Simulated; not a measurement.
# Pt8Na4, a composed functional: a self-consistent calculation at fixed positions

Program: an electronic-structure code (development build), plane waves with its own PAW datasets. The cell is a known structure type with other elements put in, at an estimated volume, with no exact symmetry. It was generated, and needn't be a real material.

## Input

Lengths are in Å, energies in eV and positions fractional. Keys for the starting density, mixing and convergence are left out.

```yaml
crystal:
  lattice:
    - [-3.80172454, 7.4608754, 3.80397989]
    - [3.76863323, -0.00768896, 3.78626749]
    - [3.75258167, 3.70168497, 0.0083626]
  atoms:
    - { symbol: Pt, position: [0.252554, 0.741688, 0.492416] }
    - { symbol: Pt, position: [0.738688, 0.257325, 0.5017] }
    - { symbol: Pt, position: [0.998104, 0.501143, 0.500903] }
    - { symbol: Pt, position: [0.495745, 0.984202, 0.494536] }
    - { symbol: Pt, position: [0.24847, 0.750058, 0.001095] }
    - { symbol: Pt, position: [0.752192, 0.248273, 0.003693] }
    - { symbol: Pt, position: [0.247984, 0.239828, 0.491724] }
    - { symbol: Pt, position: [0.750363, 0.742878, 0.498973] }
    - { symbol: Na, position: [0.06368, 0.199285, 0.124416] }
    - { symbol: Na, position: [0.561548, 0.687553, 0.129957] }
    - { symbol: Na, position: [0.429658, 0.324454, 0.872954] }
    - { symbol: Na, position: [0.935096, 0.820295, 0.87288] }
kpoints:
  mp_grid: { grid: [2, 4, 4], shift: [0.0, 0.5, 0.5] }
magnetization:
  spin_polarized: false
scf:
  occupations: { method: fermi_dirac }
  lower_state_search: "off"
hamiltonian:
  pseudopotentials: { kind: paw }
  xc: { exchange: rpbe, correlation: lda }
basis:
  ecutwfc: 420
```

## Result

- Free energy: -107033.5269 eV per cell, -8919.4606 eV per atom (its zero depends on the PAW datasets)
- Energy extrapolated to zero smearing: -107033.4463 eV per cell
- Valence electrons: 180
- k-points at the start of the run: 16
- Spin: not polarised

Electrons near each atom are the smooth valence density's integral over a sphere (radii in Å: Pt 1.40, Na 1.40). The spheres may overlap, only waves up to 11 Å⁻¹ are summed, and the values aren't ionic charges.

| Atom | Electrons |
|---|---|
| Pt 1 | 17.16 |
| Pt 2 | 17.11 |
| Pt 3 | 17.12 |
| Pt 4 | 17.13 |
| Pt 5 | 17.15 |
| Pt 6 | 17.14 |
| Pt 7 | 17.13 |
| Pt 8 | 17.15 |
| Na 9 | 8.36 |
| Na 10 | 8.37 |
| Na 11 | 8.37 |
| Na 12 | 8.35 |

Long-wave Fourier components of the smooth valence density, as its integral over the cell times exp(-iG·r), in electrons:

| h k l | d, Å | Re | Im |
|---|---|---|---|
| 1 0 0 | 8.716 | -0.74 | -0.66 |
| 0 1 0 | 4.555 | -1.76 | 1.42 |
| 0 1 1 | 4.532 | 0.91 | -2.04 |
| 1 0 1 | 4.481 | 0.48 | 0.73 |
| 2 0 0 | 4.358 | -35.3 | 0.02 |
| 1 -1 0 | 4.345 | -33.9 | 0.35 |
| 1 1 1 | 4.332 | 34.0 | 3.76 |
| 0 0 1 | 4.320 | -34.7 | -2.16 |
| 1 1 0 | 3.787 | 0.01 | -2.35 |
| 1 -1 -1 | 3.769 | 0.25 | 0.96 |
| 2 0 1 | 3.718 | -1.42 | 1.99 |
| 1 0 -1 | 3.456 | 2.28 | -0.84 |
| 2 -1 0 | 3.449 | 2.42 | -1.12 |
| 2 1 1 | 3.446 | 2.18 | -1.33 |

This state isn't known to be the ground state.
